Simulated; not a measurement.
# H2Ba2, PBE: a self-consistent calculation at fixed positions

Program: an electronic-structure code (development build), plane waves with its own PAW datasets. The cell is a known structure type with other elements put in, at an estimated volume, with no exact symmetry. It was generated, and needn't be a real material.

## Input

Lengths are in Å, energies in eV and positions fractional. Keys for the starting density, mixing and convergence are left out.

```yaml
crystal:
  lattice:
    - [4.75432149, -0.00244207, 0.02630518]
    - [2.38006775, -5.62121796, 0.06900765]
    - [-0.02135371, 0.03808968, -3.77574361]
  atoms:
    - { symbol: H, position: [0.490728, 0.930971, 0.248437] }
    - { symbol: H, position: [0.469403, 0.074124, 0.754629] }
    - { symbol: Ba, position: [0.834488, 0.351866, 0.216789] }
    - { symbol: Ba, position: [0.126761, 0.738636, 0.761191] }
kpoints:
  mp_grid: { grid: [4, 3, 5], shift: [0.5, 0.0, 0.5] }
magnetization:
  spin_polarized: false
scf:
  occupations: { method: fermi_dirac }
  lower_state_search: "off"
hamiltonian:
  pseudopotentials: { kind: paw }
  xc: pbe
basis:
  ecutwfc: 420
```

## Result

- Free energy: -11929.2510 eV per cell, -2982.3128 eV per atom (its zero depends on the PAW datasets)
- Energy extrapolated to zero smearing: -11929.1948 eV per cell
- Valence electrons: 22
- k-points at the start of the run: 30
- Spin: not polarised

Electrons near each atom are the smooth valence density's integral over a sphere (radii in Å: H 0.66, Ba 1.40). The spheres may overlap, only waves up to 11 Å⁻¹ are summed, and the values aren't ionic charges.

| Atom | Electrons |
|---|---|
| H 1 | 0.52 |
| H 2 | 0.52 |
| Ba 3 | 7.41 |
| Ba 4 | 7.42 |

Long-wave Fourier components of the smooth valence density, as its integral over the cell times exp(-iG·r), in electrons:

| h k l | d, Å | Re | Im |
|---|---|---|---|
| 0 1 0 | 5.619 | -2.96 | 1.35 |
| 1 1 0 | 4.380 | 4.32 | -1.16 |
| 1 0 0 | 4.377 | 5.03 | 0.57 |
| 0 0 1 | 3.775 | 1.34 | 0.09 |
| 0 1 -1 | 3.163 | 5.39 | -2.27 |
| 0 1 1 | 3.105 | -6.07 | 1.50 |
| 1 2 0 | 2.944 | -6.69 | 2.70 |
| 1 -1 0 | 2.941 | -7.00 | -2.65 |
| 1 1 -1 | 2.885 | 5.99 | -1.22 |
| 1 0 -1 | 2.862 | -4.35 | -0.27 |
| 1 0 1 | 2.855 | 5.21 | 1.03 |
| 1 1 1 | 2.834 | -5.11 | 0.37 |
| 0 2 0 | 2.810 | -3.13 | 2.46 |
| 2 1 0 | 2.377 | 5.03 | 0.07 |

This state isn't known to be the ground state.
